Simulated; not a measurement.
# O, r2SCAN: a self-consistent calculation at fixed positions

Program: an electronic-structure code (development build), plane waves with its own PAW datasets. The system is an isolated atom, molecule or cluster in a periodic box.

## Input

Lengths are in Å, energies in eV and positions fractional. Keys for the starting density, mixing and convergence are left out.

```yaml
crystal:
  lattice:
    - [11.283327, 0.0, 0.0]
    - [0.0, 9.101574, 0.0]
    - [0.0, 0.0, 9.161765]
  atoms:
    - { symbol: O, position: [0.645231, 0.915456, 0.789819] }
kpoints:
  mp_grid: { grid: [1, 1, 1], shift: [0.0, 0.0, 0.0] }
magnetization:
  spin_polarized: false
scf:
  occupations: { method: cold, width: 0.0781 }
  lower_state_search: "off"
hamiltonian:
  pseudopotentials: { kind: paw }
  xc: r2scan
basis:
  ecutwfc: 500
```

## Result

- Free energy: -560.3196 eV per cell, -560.3196 eV per atom (its zero depends on the PAW datasets)
- Energy extrapolated to zero smearing: -560.3005 eV per cell
- Valence electrons: 6
- k-points at the start of the run: 1
- Spin: not polarised

Electrons near each atom are the smooth valence density's integral over a sphere (radii in Å: O 0.95). The spheres may overlap, only waves up to 11 Å⁻¹ are summed, and the values aren't ionic charges.

| Atom | Electrons |
|---|---|
| O 1 | 5.02 |

Long-wave Fourier components of the smooth valence density, as its integral over the cell times exp(-iG·r), in electrons:

| h k l | d, Å | Re | Im |
|---|---|---|---|
| 1 0 0 | 11.283 | -3.57 | 4.62 |
| 0 0 1 | 9.162 | 1.42 | 5.58 |
| 0 1 0 | 9.102 | 4.96 | 2.91 |
| 1 0 1 | 7.112 | -5.14 | -2.22 |
| 1 0 -1 | 7.112 | 3.44 | 4.42 |
| 1 1 0 | 7.084 | -5.20 | 2.08 |
| 1 -1 0 | 7.084 | -0.71 | 5.55 |
| 0 1 1 | 6.457 | -1.53 | 5.31 |
| 0 1 -1 | 6.457 | 3.89 | -3.92 |
| 2 0 0 | 5.642 | -1.35 | -5.21 |
| 1 1 1 | 5.604 | -3.17 | -4.34 |
| 1 1 -1 | 5.604 | 0.70 | 5.33 |
| 1 -1 1 | 5.604 | -5.33 | 0.66 |
| 1 -1 -1 | 5.604 | 5.00 | 1.98 |

This state isn't known to be the ground state.
